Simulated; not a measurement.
# IrCe2In9ZrAu2, r2SCAN: a self-consistent calculation at fixed positions

Program: an electronic-structure code (development build), plane waves with its own PAW datasets. The cell is a stack of two films. It was generated, and needn't be a real material.

## Input

Lengths are in Å, energies in eV and positions fractional. Keys for the starting density, mixing and convergence are left out.

```yaml
crystal:
  lattice:
    - [4.713088, 0.08801, 0.007186]
    - [-0.08801, -4.740663, 0.016308]
    - [0.024804, -0.056293, 16.37878]
  atoms:
    - { symbol: Ir, position: [0.616822, 0.663879, 0.575964] }
    - { symbol: Ce, position: [0.643941, 0.731865, 0.058275] }
    - { symbol: Ce, position: [0.610532, 0.687465, 0.350281] }
    - { symbol: In, position: [0.625054, 0.190696, 0.205531] }
    - { symbol: In, position: [0.132597, 0.689302, 0.209595] }
    - { symbol: In, position: [0.132071, 0.681907, 0.67119] }
    - { symbol: In, position: [0.585787, 0.174798, 0.677963] }
    - { symbol: In, position: [0.139911, 0.690565, 0.490636] }
    - { symbol: In, position: [0.651478, 0.209837, 0.493582] }
    - { symbol: In, position: [0.143232, 0.190475, 0.071912] }
    - { symbol: In, position: [0.129013, 0.199225, 0.350584] }
    - { symbol: Zr, position: [0.709521, 0.052563, 0.908712] }
    - { symbol: In, position: [0.218433, 0.5941, 0.918267] }
    - { symbol: Au, position: [0.212867, 0.062499, 0.815104] }
    - { symbol: Au, position: [0.724311, 0.583956, 0.809384] }
kpoints:
  mp_grid: { grid: [4, 4, 2], shift: [0.5, 0.5, 0.0] }
magnetization:
  spin_polarized: false
scf:
  occupations: { method: fermi_dirac }
  lower_state_search: standard
hamiltonian:
  pseudopotentials: { kind: paw }
  xc: r2scan
basis:
  ecutwfc: 500
```

## Result

- Free energy: -106161.2850 eV per cell, -7077.4190 eV per atom (its zero depends on the PAW datasets)
- Energy extrapolated to zero smearing: -106161.0278 eV per cell
- Valence electrons: 208
- k-points at the start of the run: 16
- Spin: not polarised

Electrons near each atom are the smooth valence density's integral over a sphere (radii in Å: Ir 1.40, Ce 1.40, In 1.40, Zr 1.40, Au 1.40). The spheres may overlap, only waves up to 11 Å⁻¹ are summed, and the values aren't ionic charges.

| Atom | Electrons |
|---|---|
| Ir 1 | 16.02 |
| Ce 2 | 9.40 |
| Ce 3 | 9.32 |
| In 4 | 11.45 |
| In 5 | 11.45 |
| In 6 | 11.41 |
| In 7 | 11.40 |
| In 8 | 11.54 |
| In 9 | 11.55 |
| In 10 | 11.48 |
| In 11 | 11.47 |
| Zr 12 | 9.98 |
| In 13 | 11.51 |
| Au 14 | 17.92 |
| Au 15 | 17.87 |

Long-wave Fourier components of the smooth valence density, as its integral over the cell times exp(-iG·r), in electrons:

| h k l | d, Å | Re | Im |
|---|---|---|---|
| 0 0 1 | 16.378 | -2.10 | 22.3 |
| 0 0 2 | 8.189 | -7.80 | 7.90 |
| 0 0 3 | 5.460 | -23.8 | 5.89 |
| 0 1 0 | 4.738 | -4.14 | 12.2 |
| 1 0 0 | 4.711 | -8.47 | 1.52 |
| 0 1 1 | 4.560 | -1.39 | -10.4 |
| 0 1 -1 | 4.543 | 21.6 | -4.30 |
| 1 0 1 | 4.531 | 3.61 | -16.5 |
| 1 0 -1 | 4.523 | 15.6 | -1.89 |
| 0 1 2 | 4.114 | 1.19 | 11.2 |
| 0 0 4 | 4.095 | -6.90 | -14.2 |
| 1 0 2 | 4.089 | 3.45 | 13.8 |
| 0 1 -2 | 4.089 | -10.5 | 2.35 |
| 1 0 -2 | 4.078 | -10.7 | -5.31 |

This state isn't known to be the ground state.
